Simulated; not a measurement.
# RhGa2LiTl2Cl2, r2SCAN: a self-consistent calculation at fixed positions

Program: an electronic-structure code (development build), plane waves with its own PAW datasets. The cell is a stack of two films. It was generated, and needn't be a real material.

## Input

Lengths are in Å, energies in eV and positions fractional. Keys for the starting density, mixing and convergence are left out.

```yaml
crystal:
  lattice:
    - [4.014525, 0.069654, -0.003658]
    - [-1.119658, -3.818984, 0.048486]
    - [-0.010415, -0.145552, 11.728263]
  atoms:
    - { symbol: Rh, position: [0.213724, 0.258912, 0.266787] }
    - { symbol: Ga, position: [0.865222, 0.565081, 0.20854] }
    - { symbol: Ga, position: [0.20101, 0.249883, 0.044835] }
    - { symbol: Li, position: [0.561017, 0.958023, 0.117364] }
    - { symbol: Tl, position: [0.123665, 0.597697, 0.584648] }
    - { symbol: Tl, position: [0.146196, 0.608477, 0.886801] }
    - { symbol: Cl, position: [0.593298, 0.049739, 0.411138] }
    - { symbol: Cl, position: [0.65272, 0.091684, 0.740567] }
kpoints:
  mp_grid: { grid: [5, 5, 2], shift: [0.5, 0.0, 0.0] }
magnetization:
  spin_polarized: false
scf:
  occupations: { method: fermi_dirac }
  lower_state_search: "off"
hamiltonian:
  pseudopotentials: { kind: paw }
  xc: r2scan
basis:
  ecutwfc: 500
```

## Result

- Free energy: -39287.3462 eV per cell, -4910.9183 eV per atom (its zero depends on the PAW datasets)
- Energy extrapolated to zero smearing: -39287.3034 eV per cell
- Valence electrons: 86
- k-points at the start of the run: 26
- Spin: not polarised

Electrons near each atom are the smooth valence density's integral over a sphere (radii in Å: Rh 1.40, Ga 1.40, Li 1.40, Tl 1.40, Cl 1.28). The spheres may overlap, only waves up to 11 Å⁻¹ are summed, and the values aren't ionic charges.

| Atom | Electrons |
|---|---|
| Rh 1 | 16.31 |
| Ga 2 | 12.24 |
| Ga 3 | 12.16 |
| Li 4 | 3.01 |
| Tl 5 | 11.15 |
| Tl 6 | 11.33 |
| Cl 7 | 6.20 |
| Cl 8 | 6.21 |

Long-wave Fourier components of the smooth valence density, as its integral over the cell times exp(-iG·r), in electrons:

| h k l | d, Å | Re | Im |
|---|---|---|---|
| 0 0 1 | 11.726 | 8.41 | -16.5 |
| 0 0 2 | 5.863 | -11.1 | -5.53 |
| 0 0 3 | 3.909 | -0.96 | 16.9 |
| 1 0 0 | 3.833 | 15.5 | -20.1 |
| 0 1 0 | 3.798 | -13.3 | -11.9 |
| 1 0 1 | 3.649 | 2.92 | -10.8 |
| 0 1 1 | 3.640 | -18.5 | -3.73 |
| 1 0 -1 | 3.637 | 6.95 | -4.65 |
| 0 1 -1 | 3.587 | 11.2 | -7.97 |
| 0 1 2 | 3.224 | 2.43 | 9.08 |
| 1 -1 0 | 3.220 | -6.45 | 3.70 |
| 1 0 2 | 3.216 | -0.25 | -13.5 |
| 1 0 -2 | 3.200 | -3.12 | -3.25 |
| 0 1 -2 | 3.152 | 3.45 | -0.64 |

This state isn't known to be the ground state.
